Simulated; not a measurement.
# Ca2H2I2, r2SCAN: a self-consistent calculation at fixed positions

Program: an electronic-structure code (development build), plane waves with its own PAW datasets. The cell is a known structure type with other elements put in, at an estimated volume, with no exact symmetry. It was generated, and needn't be a real material.

## Input

Lengths are in Å, energies in eV and positions fractional. Keys for the starting density, mixing and convergence are left out.

```yaml
crystal:
  lattice:
    - [4.19815788, 0.09144387, 0.07151959]
    - [0.09144387, 4.08431217, 0.04389149]
    - [0.14665471, 0.09000249, 8.78722768]
  atoms:
    - { symbol: Ca, position: [0.005597, 0.488549, 0.142407] }
    - { symbol: Ca, position: [0.527662, 0.990129, 0.870626] }
    - { symbol: H, position: [0.983687, 0.967111, 3.2e-05] }
    - { symbol: H, position: [0.516006, 0.496807, 0.998668] }
    - { symbol: I, position: [0.006168, 0.506383, 0.678033] }
    - { symbol: I, position: [0.481211, 0.025483, 0.336512] }
kpoints:
  mp_grid: { grid: [4, 5, 2], shift: [0.0, 0.0, 0.5] }
magnetization:
  spin_polarized: false
scf:
  occupations: { method: fermi_dirac, width: 0.0224 }
  lower_state_search: "off"
hamiltonian:
  pseudopotentials: { kind: paw }
  xc: r2scan
basis:
  ecutwfc: 500
```

## Result

- Free energy: -18738.7625 eV per cell, -3123.1271 eV per atom (its zero depends on the PAW datasets)
- Energy extrapolated to zero smearing: -18738.7625 eV per cell
- Valence electrons: 56
- k-points at the start of the run: 20
- Spin: not polarised

Electrons near each atom are the smooth valence density's integral over a sphere (radii in Å: Ca 1.40, H 0.66, I 1.40). The spheres may overlap, only waves up to 11 Å⁻¹ are summed, and the values aren't ionic charges.

| Atom | Electrons |
|---|---|
| Ca 1 | 8.31 |
| Ca 2 | 8.33 |
| H 3 | 0.67 |
| H 4 | 0.66 |
| I 5 | 15.13 |
| I 6 | 15.13 |

Long-wave Fourier components of the smooth valence density, as its integral over the cell times exp(-iG·r), in electrons:

| h k l | d, Å | Re | Im |
|---|---|---|---|
| 0 0 1 | 8.782 | -1.31 | 0.23 |
| 0 0 2 | 4.391 | -14.2 | 1.48 |
| 1 0 0 | 4.193 | 0.18 | -0.82 |
| 0 1 0 | 4.081 | -0.17 | -1.40 |
| 1 0 1 | 3.834 | -1.25 | 13.2 |
| 1 0 -1 | 3.736 | 2.39 | -9.51 |
| 0 1 1 | 3.729 | -3.24 | -10.2 |
| 0 1 -1 | 3.673 | 2.23 | 12.0 |
| 1 0 2 | 3.084 | -2.96 | -27.4 |
| 0 1 2 | 3.019 | 3.51 | 28.7 |
| 1 1 0 | 2.990 | -29.5 | 1.82 |
| 1 0 -2 | 2.984 | -2.06 | 28.6 |
| 0 1 -2 | 2.960 | 1.46 | -26.7 |
| 0 0 3 | 2.927 | 12.0 | -1.54 |

This state isn't known to be the ground state.
